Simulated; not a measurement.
# As2Zr2Se2, r2SCAN: a self-consistent calculation at fixed positions

Program: an electronic-structure code (development build), plane waves with its own PAW datasets. The cell is a crystal's, with a point defect. It was generated, and needn't be a real material.

## Input

Lengths are in Å, energies in eV and positions fractional. Keys for the starting density, mixing and convergence are left out.

```yaml
crystal:
  lattice:
    - [3.695735, -0.018769, 0.007898]
    - [-0.018769, 3.634016, -0.016369]
    - [0.01822, -0.037761, 8.482987]
  atoms:
    - { symbol: As, position: [0.003266, 0.031207, 0.994344] }
    - { symbol: Zr, position: [0.520706, 0.481036, 0.99656] }
    - { symbol: Se, position: [0.495053, 0.005512, 0.602921] }
    - { symbol: Se, position: [0.02118, 0.451913, 0.377154] }
    - { symbol: Zr, position: [0.482343, 0.041332, 0.245112] }
    - { symbol: As, position: [0.967183, 0.50832, 0.727779] }
kpoints:
  mp_grid: { grid: [5, 5, 2], shift: [0.5, 0.0, 0.0] }
magnetization:
  spin_polarized: false
scf:
  occupations: { method: gaussian, width: 0.1037 }
  lower_state_search: "off"
hamiltonian:
  pseudopotentials: { kind: paw }
  xc: r2scan
basis:
  ecutwfc: 500
```

## Result

- Free energy: -29076.9337 eV per cell, -4846.1556 eV per atom (its zero depends on the PAW datasets)
- Energy extrapolated to zero smearing: -29076.9252 eV per cell
- Valence electrons: 86
- k-points at the start of the run: 26
- Spin: not polarised

Electrons near each atom are the smooth valence density's integral over a sphere (radii in Å: As 1.40, Zr 1.40, Se 1.40). The spheres may overlap, only waves up to 11 Å⁻¹ are summed, and the values aren't ionic charges.

| Atom | Electrons |
|---|---|
| As 1 | 14.67 |
| Zr 2 | 10.51 |
| Se 3 | 14.95 |
| Se 4 | 15.20 |
| Zr 5 | 10.26 |
| As 6 | 13.89 |

Long-wave Fourier components of the smooth valence density, as the integral over the cell of the density times exp(-iG·r), in electrons:

| h k l | d, Å | Re | Im |
|---|---|---|---|
| 0 0 1 | 8.483 | 0.41 | 2.46 |
| 0 0 2 | 4.241 | 4.50 | -2.17 |
| 1 0 0 | 3.696 | 7.67 | 0.22 |
| 0 1 0 | 3.634 | 0.12 | -8.42 |
| 1 0 1 | 3.393 | -0.44 | 4.01 |
| 1 0 -1 | 3.383 | 7.27 | -0.48 |
| 0 1 -1 | 3.351 | 8.78 | 1.71 |
| 0 1 1 | 3.329 | -0.04 | -2.23 |
| 0 0 3 | 2.828 | 29.5 | 0.04 |
| 1 0 2 | 2.792 | -0.39 | 17.7 |
| 1 0 -2 | 2.780 | -3.38 | -19.3 |
| 0 1 -2 | 2.772 | 7.67 | 15.3 |
| 0 1 2 | 2.747 | 13.5 | -18.7 |
| 1 -1 0 | 2.604 | -18.3 | -0.28 |

This state isn't known to be the ground state.
